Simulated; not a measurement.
# NdTi5Au, r2SCAN: a self-consistent calculation at fixed positions

Program: an electronic-structure code (development build), plane waves with its own PAW datasets. The cell is a known structure type with other elements put in, at an estimated volume. It was generated, and needn't be a real material.

## Input

Lengths are in Å, energies in eV and positions fractional. Keys for the starting density, mixing and convergence are left out.

```yaml
crystal:
  lattice:
    - [4.27525419, 0.0, 0.0]
    - [0.0, 4.27525419, 0.0]
    - [0.0, 0.0, 6.67977596]
  atoms:
    - { symbol: Nd, position: [0.0, 0.0, 0.0] }
    - { symbol: Ti, position: [0.0, 0.5, 0.313] }
    - { symbol: Ti, position: [0.5, 0.0, 0.313] }
    - { symbol: Ti, position: [0.0, 0.5, 0.687] }
    - { symbol: Ti, position: [0.5, 0.0, 0.687] }
    - { symbol: Ti, position: [0.5, 0.5, 0.0] }
    - { symbol: Au, position: [0.0, 0.0, 0.5] }
kpoints:
  mp_grid: { grid: [4, 4, 3], shift: [0.5, 0.5, 0.5] }
magnetization:
  spin_polarized: false
scf:
  occupations: { method: fermi_dirac }
  lower_state_search: standard
hamiltonian:
  pseudopotentials: { kind: paw }
  xc: r2scan
basis:
  ecutwfc: 500
```

## Result

- Free energy: -33025.2527 eV per cell, -4717.8932 eV per atom (its zero depends on the PAW datasets)
- Energy extrapolated to zero smearing: -33025.0771 eV per cell
- Valence electrons: 93
- k-points at the start of the run: 6
- Spin: not polarised

Electrons near each atom are the smooth valence density's integral over a sphere (radii in Å: Nd 1.40, Ti 1.40, Au 1.40). The spheres may overlap, only waves up to 11 Å⁻¹ are summed, and the values aren't ionic charges.

| Atom | Electrons |
|---|---|
| Nd 1 | 11.92 |
| Ti 2 | 11.21 |
| Ti 3 | 11.21 |
| Ti 4 | 11.21 |
| Ti 5 | 11.21 |
| Ti 6 | 10.87 |
| Au 7 | 18.74 |

Long-wave Fourier components of the smooth valence density, as its integral over the cell times exp(-iG·r), in electrons:

| h k l | d, Å | Re | Im |
|---|---|---|---|
| 0 0 1 | 6.680 | -11.1 | 0.00 |
| 0 1 0 | 4.275 | 14.9 | 0.00 |
| 1 0 0 | 4.275 | 14.9 | 0.00 |
| 0 1 1 | 3.601 | -13.7 | 0.00 |
| 0 1 -1 | 3.601 | -13.7 | 0.00 |
| 1 0 1 | 3.601 | -13.7 | 0.00 |
| 1 0 -1 | 3.601 | -13.7 | 0.00 |
| 0 0 2 | 3.340 | 5.75 | 0.00 |
| 1 1 0 | 3.023 | -3.70 | 0.00 |
| 1 -1 0 | 3.023 | -3.70 | 0.00 |
| 1 1 1 | 2.754 | 12.2 | 0.00 |
| 1 1 -1 | 2.754 | 12.2 | 0.00 |
| 1 -1 1 | 2.754 | 12.2 | 0.00 |
| 1 -1 -1 | 2.754 | 12.2 | 0.00 |

This state isn't known to be the ground state.
